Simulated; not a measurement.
# Lu2Pd4, PBE with spin-orbit coupling: a self-consistent calculation at fixed positions

Program: an electronic-structure code (development build), plane waves with its own PAW datasets. The cell is a known structure type with other elements put in, then strained and with its atoms displaced. It was generated, and needn't be a real material.

## Input

Lengths are in Å, energies in eV and positions fractional. Keys for the starting density, mixing and convergence are left out.

```yaml
crystal:
  lattice:
    - [-0.057424, 3.703881, 3.803147]
    - [3.727006, -0.030728, 3.776451]
    - [3.716251, 3.666429, -0.019973]
  atoms:
    - { symbol: Lu, position: [0.986857, 0.973238, 0.994766] }
    - { symbol: Lu, position: [0.250407, 0.228324, 0.258016] }
    - { symbol: Pd, position: [0.638008, 0.6458, 0.617336], spin: 1, spin_axis: [0.71186, 0.70231, -0.00383] }
    - { symbol: Pd, position: [0.127964, 0.611597, 0.607572], spin: 1, spin_axis: [0.71186, 0.70231, -0.00383] }
    - { symbol: Pd, position: [0.615919, 0.634763, 0.114698], spin: 1, spin_axis: [0.71186, 0.70231, -0.00383] }
    - { symbol: Pd, position: [0.616965, 0.132207, 0.617446], spin: 1, spin_axis: [0.71186, 0.70231, -0.00383] }
kpoints:
  mp_grid: { grid: [4, 4, 4], shift: [0.0, 0.0, 0.0] }
magnetization:
  noncollinear: true
  spin_orbit: true
scf:
  occupations: { method: gaussian, width: 0.0205 }
hamiltonian:
  pseudopotentials: { kind: paw_fr }
  xc: pbe
basis:
  ecutwfc: 420
```

## Result

- Free energy: -57403.1175 eV per cell, -9567.1862 eV per atom (its zero depends on the PAW datasets)
- Energy extrapolated to zero smearing: -57403.1171 eV per cell
- Valence electrons: 122
- k-points at the start of the run: 64
- Spin: spinor wavefunctions, with every site's spin moment under 0.01 μB

Electrons near each atom are the smooth valence density's integral over a sphere (radii in Å: Lu 1.40, Pd 1.40). The spheres may overlap, only waves up to 11 Å⁻¹ are summed, and the values aren't ionic charges.

| Atom | Electrons |
|---|---|
| Lu 1 | 22.89 |
| Lu 2 | 22.87 |
| Pd 3 | 17.58 |
| Pd 4 | 17.54 |
| Pd 5 | 17.53 |
| Pd 6 | 17.54 |

Long-wave Fourier components of the smooth valence density, as its integral over the cell times exp(-iG·r), in electrons:

| h k l | d, Å | Re | Im |
|---|---|---|---|
| 1 0 0 | 4.377 | -0.71 | 1.35 |
| 0 1 0 | 4.336 | 3.09 | 4.29 |
| 0 0 1 | 4.318 | -2.59 | -0.65 |
| 1 1 1 | 4.288 | 1.98 | 0.92 |
| 1 1 0 | 3.800 | -4.33 | 2.49 |
| 0 1 1 | 3.750 | 1.12 | 2.49 |
| 1 0 1 | 3.700 | -2.08 | 3.13 |
| 1 0 -1 | 2.686 | 31.9 | 1.66 |
| 1 -1 0 | 2.658 | 31.5 | -1.73 |
| 2 1 1 | 2.653 | 30.9 | 10.2 |
| 1 2 1 | 2.653 | 29.8 | 16.0 |
| 0 1 -1 | 2.649 | 31.2 | 5.25 |
| 1 1 2 | 2.610 | 30.2 | 9.20 |
| 2 1 0 | 2.296 | 25.5 | 29.6 |

This state isn't known to be the ground state.
